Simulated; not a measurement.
# Ce3SbBr3, PBE: a self-consistent calculation at fixed positions

Program: an electronic-structure code (development build), plane waves with its own PAW datasets. The cell is a known structure type with other elements put in, then strained and with its atoms displaced. It was generated, and needn't be a real material.

## Input

Lengths are in Å, energies in eV and positions fractional. Keys for the starting density, mixing and convergence are left out.

```yaml
crystal:
  lattice:
    - [5.921907, -0.093181, 0.04583]
    - [-0.093181, 5.967504, -0.057746]
    - [0.04583, -0.057746, 5.908051]
  atoms:
    - { symbol: Ce, position: [0.502433, 0.50818, 0.995364] }
    - { symbol: Ce, position: [0.998208, 0.495388, 0.489139] }
    - { symbol: Ce, position: [0.503001, 0.009194, 0.516805] }
    - { symbol: Sb, position: [0.509716, 0.515113, 0.488257] }
    - { symbol: Br, position: [0.485705, 0.993602, 0.003054] }
    - { symbol: Br, position: [0.006266, 0.489299, 0.997657] }
    - { symbol: Br, position: [0.990253, 0.989012, 0.479951] }
kpoints:
  mp_grid: { grid: [3, 3, 3], shift: [0.5, 0.5, 0.0] }
magnetization:
  spin_polarized: false
scf:
  occupations: { method: fermi_dirac }
  lower_state_search: "off"
hamiltonian:
  pseudopotentials: { kind: paw }
  xc: pbe
basis:
  ecutwfc: 420
```

## Result

- Free energy: -34569.7624 eV per cell, -4938.5375 eV per atom (its zero depends on the PAW datasets)
- Energy extrapolated to zero smearing: -34569.3756 eV per cell
- Valence electrons: 72
- k-points at the start of the run: 14
- Spin: not polarised

Electrons near each atom are the smooth valence density's integral over a sphere (radii in Å: Ce 1.40, Sb 1.40, Br 1.40). The spheres may overlap, only waves up to 11 Å⁻¹ are summed, and the values aren't ionic charges.

| Atom | Electrons |
|---|---|
| Ce 1 | 9.44 |
| Ce 2 | 9.44 |
| Ce 3 | 9.43 |
| Sb 4 | 13.50 |
| Br 5 | 6.19 |
| Br 6 | 6.19 |
| Br 7 | 6.18 |

Long-wave Fourier components of the smooth valence density, as its integral over the cell times exp(-iG·r), in electrons:

| h k l | d, Å | Re | Im |
|---|---|---|---|
| 0 1 0 | 5.965 | -16.5 | 1.14 |
| 1 0 0 | 5.919 | -16.5 | 0.83 |
| 0 0 1 | 5.907 | -16.4 | -1.07 |
| 1 -1 0 | 4.268 | -0.20 | 0.72 |
| 0 1 -1 | 4.238 | -0.31 | -1.66 |
| 1 0 1 | 4.213 | -0.10 | -2.70 |
| 0 1 1 | 4.157 | 0.09 | 0.64 |
| 1 0 -1 | 4.150 | -0.14 | -0.61 |
| 1 1 0 | 4.138 | -0.16 | -2.07 |
| 1 -1 1 | 3.501 | -3.55 | -0.99 |
| 1 -1 -1 | 3.420 | -3.63 | 1.43 |
| 1 1 -1 | 3.393 | -3.35 | 1.12 |
| 1 1 1 | 3.385 | -3.57 | -1.23 |
| 0 2 0 | 2.982 | 30.7 | -1.38 |

This state isn't known to be the ground state.
